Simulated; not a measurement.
# BrCd2, r2SCAN: a self-consistent calculation at fixed positions

Program: an electronic-structure code (development build), plane waves with its own PAW datasets. The system is an isolated atom, molecule or cluster in a periodic box.

## Input

Lengths are in Å, energies in eV and positions fractional. Keys for the starting density, mixing and convergence are left out.

```yaml
crystal:
  lattice:
    - [15.071144, 0.0, 0.0]
    - [0.0, 15.071144, 0.0]
    - [0.0, 0.0, 15.071144]
  atoms:
    - { symbol: Br, position: [0.5, 0.5, 0.5] }
    - { symbol: Cd, position: [0.3781895, 0.63554431, 0.546877026] }
    - { symbol: Cd, position: [0.3781895, 0.36445569, 0.546877026] }
kpoints:
  mp_grid: { grid: [1, 1, 1], shift: [0.0, 0.0, 0.0] }
magnetization:
  spin_polarized: true
scf:
  occupations: { method: gaussian, width: 0.0455 }
hamiltonian:
  pseudopotentials: { kind: paw }
  xc: r2scan
basis:
  ecutwfc: 500
```

## Result

- Free energy: -19327.5378 eV per cell, -6442.5126 eV per atom (its zero depends on the PAW datasets)
- Energy extrapolated to zero smearing: -19327.5378 eV per cell
- Valence electrons: 47
- k-points at the start of the run: 1 (the crystal's symmetry wasn't imposed)
- Spin: collinear
- Total spin moment of the cell: about -1.0 μB

Electrons near each atom are the smooth valence density's integral over a sphere (radii in Å: Br 1.40, Cd 1.40). The spheres may overlap, only waves up to 11 Å⁻¹ are summed, and the values aren't ionic charges. The spin moments are the program's own, from other spheres that don't overlap.

| Atom | Electrons | Spin moment, μB |
|---|---|---|
| Br 1 | 6.02 | -0.16 |
| Cd 2 | 18.54 | -0.15 |
| Cd 3 | 18.54 | -0.15 |

Long-wave Fourier components of the smooth valence density, as its integral over the cell times exp(-iG·r), in electrons:

| h k l | d, Å | Re | Im |
|---|---|---|---|
| 0 0 1 | 15.071 | -44.3 | 11.3 |
| 0 1 0 | 15.071 | -32.7 | 0.00 |
| 1 0 0 | 15.071 | -35.1 | -27.0 |
| 0 1 1 | 10.657 | 30.9 | -7.31 |
| 0 1 -1 | 10.657 | 30.9 | 7.31 |
| 1 0 1 | 10.657 | 40.9 | 17.4 |
| 1 0 -1 | 10.657 | 25.4 | 33.4 |
| 1 1 0 | 10.657 | 24.9 | 17.4 |
| 1 -1 0 | 10.657 | 24.9 | 17.4 |
| 1 1 1 | 8.701 | -28.5 | -11.2 |
| 1 1 -1 | 8.701 | -18.6 | -21.6 |
| 1 -1 1 | 8.701 | -28.5 | -11.2 |
| 1 -1 -1 | 8.701 | -18.6 | -21.6 |
| 0 0 2 | 7.536 | 37.0 | -20.6 |

This state isn't known to be the ground state.
